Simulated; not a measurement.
# Lu2Rh4, PBE with spin-orbit coupling: a self-consistent calculation at fixed positions

Program: an electronic-structure code (development build), plane waves with its own PAW datasets. The cell matches entry 1537903 of the Crystallography Open Database, at 0.971 times its volume per atom.

## Input

Lengths are in Å, energies in eV and positions fractional. Keys for the starting density, mixing and convergence are left out.

```yaml
crystal:
  lattice:
    - [0.0, 3.67498315, 3.67498315]
    - [3.67498315, 0.0, 3.67498315]
    - [3.67498315, 3.67498315, 0.0]
  atoms:
    - { symbol: Lu, position: [0.0, 0.0, 0.0] }
    - { symbol: Lu, position: [0.25, 0.25, 0.25] }
    - { symbol: Rh, position: [0.625, 0.625, 0.625], spin: 1, spin_axis: [0.70711, 0.70711, 0.0] }
    - { symbol: Rh, position: [0.125, 0.625, 0.625], spin: 1, spin_axis: [0.70711, 0.70711, 0.0] }
    - { symbol: Rh, position: [0.625, 0.625, 0.125], spin: 1, spin_axis: [0.70711, 0.70711, 0.0] }
    - { symbol: Rh, position: [0.625, 0.125, 0.625], spin: 1, spin_axis: [0.70711, 0.70711, 0.0] }
kpoints:
  mp_grid: { grid: [4, 4, 4], shift: [0.0, 0.0, 0.0] }
magnetization:
  noncollinear: true
  spin_orbit: true
scf:
  occupations: { method: fermi_dirac }
hamiltonian:
  pseudopotentials: { kind: paw_fr }
  xc: pbe
basis:
  ecutwfc: 420
```

## Result

- Free energy: -55122.1463 eV per cell, -9187.0244 eV per atom (its zero depends on the PAW datasets)
- Energy extrapolated to zero smearing: -55122.0720 eV per cell
- Valence electrons: 118
- k-points at the start of the run: 18
- Spin: spinor wavefunctions, with every site's spin moment under 0.01 μB

Electrons near each atom are the smooth valence density's integral over a sphere (radii in Å: Lu 1.40, Rh 1.40). The spheres may overlap, only waves up to 11 Å⁻¹ are summed, and the values aren't ionic charges.

| Atom | Electrons |
|---|---|
| Lu 1 | 23.00 |
| Lu 2 | 23.00 |
| Rh 3 | 16.53 |
| Rh 4 | 16.53 |
| Rh 5 | 16.53 |
| Rh 6 | 16.53 |

Long-wave Fourier components of the smooth valence density, as the integral over the cell of the density times exp(-iG·r), in electrons:

| h k l | d, Å | Re | Im |
|---|---|---|---|
| 0 0 1 | 4.244 | 1.34 | -1.34 |
| 0 1 0 | 4.244 | 1.34 | -1.34 |
| 1 0 0 | 4.244 | 1.34 | -1.34 |
| 1 1 1 | 4.244 | 1.34 | 1.34 |
| 0 1 -1 | 2.599 | 31.2 | 0.00 |
| 1 0 -1 | 2.599 | 31.2 | 0.00 |
| 1 1 2 | 2.599 | 31.2 | 0.00 |
| 1 2 1 | 2.599 | 31.2 | 0.00 |
| 1 -1 0 | 2.599 | 31.2 | 0.00 |
| 2 1 1 | 2.599 | 31.2 | 0.00 |
| 0 1 2 | 2.216 | 24.8 | 24.8 |
| 0 2 1 | 2.216 | 24.8 | 24.8 |
| 1 0 2 | 2.216 | 24.8 | 24.8 |
| 1 1 -1 | 2.216 | 24.8 | -24.8 |

This state isn't known to be the ground state.
